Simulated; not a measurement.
# Cd2Ti2O6, CAM-B3LYP: a self-consistent calculation at fixed positions

Program: an electronic-structure code (development build), plane waves with its own PAW datasets. The cell is strained, with displaced atoms. It was generated, and needn't be a real material.

## Input

Lengths are in Å, energies in eV and positions fractional. Keys for the starting density, mixing and convergence are left out.

```yaml
crystal:
  lattice:
    - [2.44181, -1.862859, -4.411626]
    - [-0.056665, 3.01768, -4.393707]
    - [3.440401, 1.730071, 4.397688]
  atoms:
    - { symbol: Cd, position: [0.308328, 0.372588, 0.044814] }
    - { symbol: Cd, position: [0.645726, 0.66842, 0.97244] }
    - { symbol: Ti, position: [0.215502, 0.116423, 0.466616] }
    - { symbol: Ti, position: [0.912918, 0.789989, 0.514233] }
    - { symbol: O, position: [0.542289, 0.995871, 0.793399] }
    - { symbol: O, position: [0.255086, 0.538584, 0.785866] }
    - { symbol: O, position: [0.010042, 0.255417, 0.77645] }
    - { symbol: O, position: [0.444952, 0.067086, 0.255807] }
    - { symbol: O, position: [0.741275, 0.451027, 0.230414] }
    - { symbol: O, position: [0.043602, 0.745563, 0.267035] }
kpoints:
  mp_grid: { grid: [3, 3, 2], shift: [0, 0, 0] }
magnetization:
  spin_polarized: false
scf:
  occupations: { method: methfessel_paxton, width: 0.0224 }
hamiltonian:
  pseudopotentials: { kind: paw }
  xc: cam_b3lyp
basis:
  ecutwfc: 420
```

## Result

The hybrid ran on the mesh above. Its free energy and density were then corrected to a 4×4×4 mesh, by adding the change that a BLYP run showed between the two meshes.

- Free energy: -24972.3028 eV per cell, -2497.2303 eV per atom (its zero depends on the PAW datasets)
- Valence electrons: 100
- k-points at the start of the run: 10
- Spin: not polarised

Electrons near each atom are the smooth valence density's integral over a sphere (radii in Å: Cd 1.40, Ti 1.40, O 0.95). The spheres may overlap, only waves up to 11 Å⁻¹ are summed, and the values aren't ionic charges.

| Atom | Electrons |
|---|---|
| Cd 1 | 19.91 |
| Cd 2 | 19.12 |
| Ti 3 | 10.85 |
| Ti 4 | 11.18 |
| O 5 | 5.68 |
| O 6 | 5.75 |
| O 7 | 5.81 |
| O 8 | 5.71 |
| O 9 | 5.68 |
| O 10 | 5.86 |

Long-wave Fourier components of the smooth valence density, as its integral over the cell times exp(-iG·r), in electrons:

| h k l | d, Å | Re | Im |
|---|---|---|---|
| 0 0 1 | 4.955 | 17.9 | -3.08 |
| 1 0 0 | 4.511 | -6.46 | -8.51 |
| 0 1 0 | 4.458 | -10.9 | 2.63 |
| 1 1 -1 | 4.401 | -10.8 | -1.61 |
| 0 1 -1 | 3.986 | -24.6 | -2.08 |
| 1 0 -1 | 3.983 | -22.4 | 1.28 |
| 1 1 0 | 3.897 | -25.3 | 2.03 |
| 1 0 1 | 2.927 | -22.3 | 1.96 |
| 1 1 -2 | 2.901 | -20.8 | 0.77 |
| 0 1 1 | 2.897 | -23.8 | -0.16 |
| 1 -1 0 | 2.741 | 23.9 | -3.19 |
| 2 1 -1 | 2.686 | 23.1 | -0.40 |
| 1 2 -1 | 2.664 | 27.2 | -0.38 |
| 0 1 -2 | 2.523 | -0.77 | 0.80 |

This state isn't known to be the ground state.
